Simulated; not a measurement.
# Te2Ni, PBE with spin-orbit coupling: a self-consistent calculation at fixed positions

Program: an electronic-structure code (development build), plane waves with its own PAW datasets. The cell matches entry 1539163 of the Crystallography Open Database, at 0.975 times its volume per atom.

## Input

Lengths are in Å, energies in eV and positions fractional. Keys for the starting density, mixing and convergence are left out.

```yaml
crystal:
  lattice:
    - [3.83583165, 0.0, 0.0]
    - [-1.91791583, 3.32192539, 0.0]
    - [0.0, 0.0, 5.26249532]
  atoms:
    - { symbol: Te, position: [0.3333, 0.6667, 0.25] }
    - { symbol: Te, position: [0.6667, 0.3333, 0.75] }
    - { symbol: Ni, position: [0.0, 0.0, 0.0], spin: 2, spin_axis: [0.0, 0.0, 1.0] }
kpoints:
  mp_grid: { grid: [5, 5, 4], shift: [0.0, 0.0, 0.0] }
magnetization:
  noncollinear: true
  spin_orbit: true
scf:
  occupations: { method: fermi_dirac }
hamiltonian:
  pseudopotentials: { kind: paw_fr }
  xc: pbe
basis:
  ecutwfc: 420
```

## Result

- Free energy: -19806.0365 eV per cell, -6602.0122 eV per atom (its zero depends on the PAW datasets)
- Energy extrapolated to zero smearing: -19806.0054 eV per cell
- Valence electrons: 50
- k-points at the start of the run: 33
- Spin: spinor wavefunctions, with every site's spin moment under 0.01 μB

Electrons near each atom are the smooth valence density's integral over a sphere (radii in Å: Te 1.40, Ni 1.38). The spheres may overlap, only waves up to 11 Å⁻¹ are summed, and the values aren't ionic charges.

| Atom | Electrons |
|---|---|
| Te 1 | 14.13 |
| Te 2 | 14.13 |
| Ni 3 | 17.89 |

Long-wave Fourier components of the smooth valence density, as its integral over the cell times exp(-iG·r), in electrons:

| h k l | d, Å | Re | Im |
|---|---|---|---|
| 0 0 1 | 5.263 | 16.3 | 0.00 |
| 1 -1 0 | 3.322 | 4.10 | 0.00 |
| 1 0 0 | 3.322 | 4.12 | 0.00 |
| 0 1 0 | 3.322 | 4.12 | 0.00 |
| 1 -1 1 | 2.809 | 28.4 | 0.00 |
| 1 -1 -1 | 2.809 | -2.11 | 0.00 |
| 1 0 1 | 2.809 | -2.12 | 0.00 |
| 1 0 -1 | 2.809 | 28.4 | 0.00 |
| 0 1 1 | 2.809 | 28.4 | 0.00 |
| 0 1 -1 | 2.809 | -2.12 | 0.00 |
| 0 0 2 | 2.631 | -3.86 | 0.00 |
| 1 -1 2 | 2.063 | 16.9 | 0.00 |
| 1 -1 -2 | 2.063 | 17.0 | 0.00 |
| 0 1 2 | 2.063 | 16.9 | 0.00 |

This state isn't known to be the ground state.
